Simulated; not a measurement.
# Lu2Si2O7, r2SCAN: a self-consistent calculation at fixed positions

Program: an electronic-structure code (development build), plane waves with its own PAW datasets. The cell matches entry 8100597 of the Crystallography Open Database, at 1.043 times its volume per atom.

## Input

Lengths are in Å, energies in eV and positions fractional. Keys for the starting density, mixing and convergence are left out.

```yaml
crystal:
  lattice:
    - [3.42866789, 4.47978125, 0.0]
    - [3.42866789, -4.47978125, 0.0]
    - [0.99252887, 0.0, -4.67349439]
  atoms:
    - { symbol: Lu, position: [0.30718, 0.69282, 0.0] }
    - { symbol: Lu, position: [0.69282, 0.30718, 0.0] }
    - { symbol: Si, position: [0.2196, 0.2196, 0.5879] }
    - { symbol: Si, position: [0.7804, 0.7804, 0.4121] }
    - { symbol: O, position: [0.0, 0.0, 0.5] }
    - { symbol: O, position: [0.3832, 0.3832, 0.2844] }
    - { symbol: O, position: [0.6168, 0.6168, 0.7156] }
    - { symbol: O, position: [0.3877, 0.0857, 0.78] }
    - { symbol: O, position: [0.9143, 0.6123, 0.22] }
    - { symbol: O, position: [0.6123, 0.9143, 0.22] }
    - { symbol: O, position: [0.0857, 0.3877, 0.78] }
kpoints:
  mp_grid: { grid: [4, 4, 4], shift: [0.5, 0.5, 0.0] }
magnetization:
  spin_polarized: false
scf:
  occupations: { method: gaussian, width: 0.2764 }
  lower_state_search: "off"
hamiltonian:
  pseudopotentials: { kind: paw }
  xc: r2scan
basis:
  ecutwfc: 500
```

## Result

- Free energy: -34765.6641 eV per cell, -3160.5149 eV per atom (its zero depends on the PAW datasets)
- Energy extrapolated to zero smearing: -34765.6641 eV per cell
- Valence electrons: 100
- k-points at the start of the run: 22
- Spin: not polarised

Electrons near each atom are the smooth valence density's integral over a sphere (radii in Å: Lu 1.40, Si 1.40, O 0.95). The spheres may overlap, only waves up to 11 Å⁻¹ are summed, and the values aren't ionic charges.

| Atom | Electrons |
|---|---|
| Lu 1 | 22.94 |
| Lu 2 | 22.94 |
| Si 3 | 6.86 |
| Si 4 | 6.86 |
| O 5 | 5.98 |
| O 6 | 5.90 |
| O 7 | 5.90 |
| O 8 | 5.87 |
| O 9 | 5.87 |
| O 10 | 5.87 |
| O 11 | 5.87 |

Long-wave Fourier components of the smooth valence density, as its integral over the cell times exp(-iG·r), in electrons:

| h k l | d, Å | Re | Im |
|---|---|---|---|
| 0 1 0 | 5.370 | -15.9 | 0.00 |
| 1 0 0 | 5.370 | -15.9 | 0.00 |
| 0 0 1 | 4.673 | 34.3 | 0.00 |
| 1 -1 0 | 4.480 | -17.5 | 0.00 |
| 0 1 1 | 3.857 | -10.8 | 0.00 |
| 1 0 1 | 3.857 | -10.8 | 0.00 |
| 1 1 0 | 3.354 | 20.7 | 0.00 |
| 0 1 -1 | 3.267 | -21.9 | 0.00 |
| 1 0 -1 | 3.267 | -21.9 | 0.00 |
| 1 -1 1 | 3.234 | -36.7 | 0.00 |
| 1 -1 -1 | 3.234 | -36.7 | 0.00 |
| 1 1 1 | 3.040 | 40.2 | 0.00 |
| 1 -2 0 | 2.728 | 25.4 | 0.00 |
| 2 -1 0 | 2.728 | 25.4 | 0.00 |

This state isn't known to be the ground state.
